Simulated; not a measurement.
# BaTiO3, a composed functional: a self-consistent calculation at fixed positions

Program: an electronic-structure code (development build), plane waves with its own PAW datasets. The cell matches entry 2100862 of the Crystallography Open Database, at 1.018 times its volume per atom.

## Input

Lengths are in Å, energies in eV and positions fractional. Keys for the starting density, mixing and convergence are left out.

```yaml
crystal:
  lattice:
    - [4.02985136, 0.0, 0.0]
    - [0.0, 4.02985136, 0.0]
    - [0.0, 0.0, 4.02985136]
  atoms:
    - { symbol: Ba, position: [0.5, 0.5, 0.5] }
    - { symbol: Ti, position: [0.0, 0.0, 0.0] }
    - { symbol: O, position: [0.5, 0.0, 0.0] }
    - { symbol: O, position: [0.0, 0.5, 0.0] }
    - { symbol: O, position: [0.0, 0.0, 0.5] }
kpoints:
  mp_grid: { grid: [2, 2, 2], shift: [0, 0, 0] }
magnetization:
  spin_polarized: true
scf:
  occupations: { method: gaussian, width: 0.0148 }
hamiltonian:
  pseudopotentials: { kind: paw }
  xc: { preset: r2scan0, exx: 0.358 }
basis:
  ecutwfc: 500
```

## Result

The hybrid ran on the mesh above. Its free energy and density were then corrected to a 5×5×5 mesh, by adding the change that an r2SCAN run showed between the two meshes.

- Free energy: -10180.4600 eV per cell, -2036.0920 eV per atom (its zero depends on the PAW datasets)
- Valence electrons: 40
- k-points at the start of the run: 4
- Spin: collinear, with every site's spin moment under 0.01 μB

Electrons near each atom are the smooth valence density's integral over a sphere (radii in Å: Ba 1.40, Ti 1.40, O 0.95). The spheres may overlap, only waves up to 11 Å⁻¹ are summed, and the values aren't ionic charges.

| Atom | Electrons |
|---|---|
| Ba 1 | 7.40 |
| Ti 2 | 11.39 |
| O 3 | 5.77 |
| O 4 | 5.77 |
| O 5 | 5.77 |

Long-wave Fourier components of the smooth valence density, as its integral over the cell times exp(-iG·r), in electrons:

| h k l | d, Å | Re | Im |
|---|---|---|---|
| 0 0 1 | 4.030 | 8.45 | 0.00 |
| 0 1 0 | 4.030 | 8.45 | 0.00 |
| 1 0 0 | 4.030 | 8.45 | 0.00 |
| 0 1 1 | 2.849 | 5.38 | 0.00 |
| 0 1 -1 | 2.849 | 5.38 | 0.00 |
| 1 0 1 | 2.849 | 5.38 | 0.00 |
| 1 0 -1 | 2.849 | 5.38 | 0.00 |
| 1 1 0 | 2.849 | 5.38 | 0.00 |
| 1 -1 0 | 2.849 | 5.38 | 0.00 |
| 1 1 1 | 2.327 | -7.33 | 0.00 |
| 1 1 -1 | 2.327 | -7.33 | 0.00 |
| 1 -1 1 | 2.327 | -7.33 | 0.00 |
| 1 -1 -1 | 2.327 | -7.33 | 0.00 |
| 0 0 2 | 2.015 | 15.0 | 0.00 |

This state isn't known to be the ground state. A hybrid can settle in a wrong state on a partly filled d or f shell, so these values are doubtful.
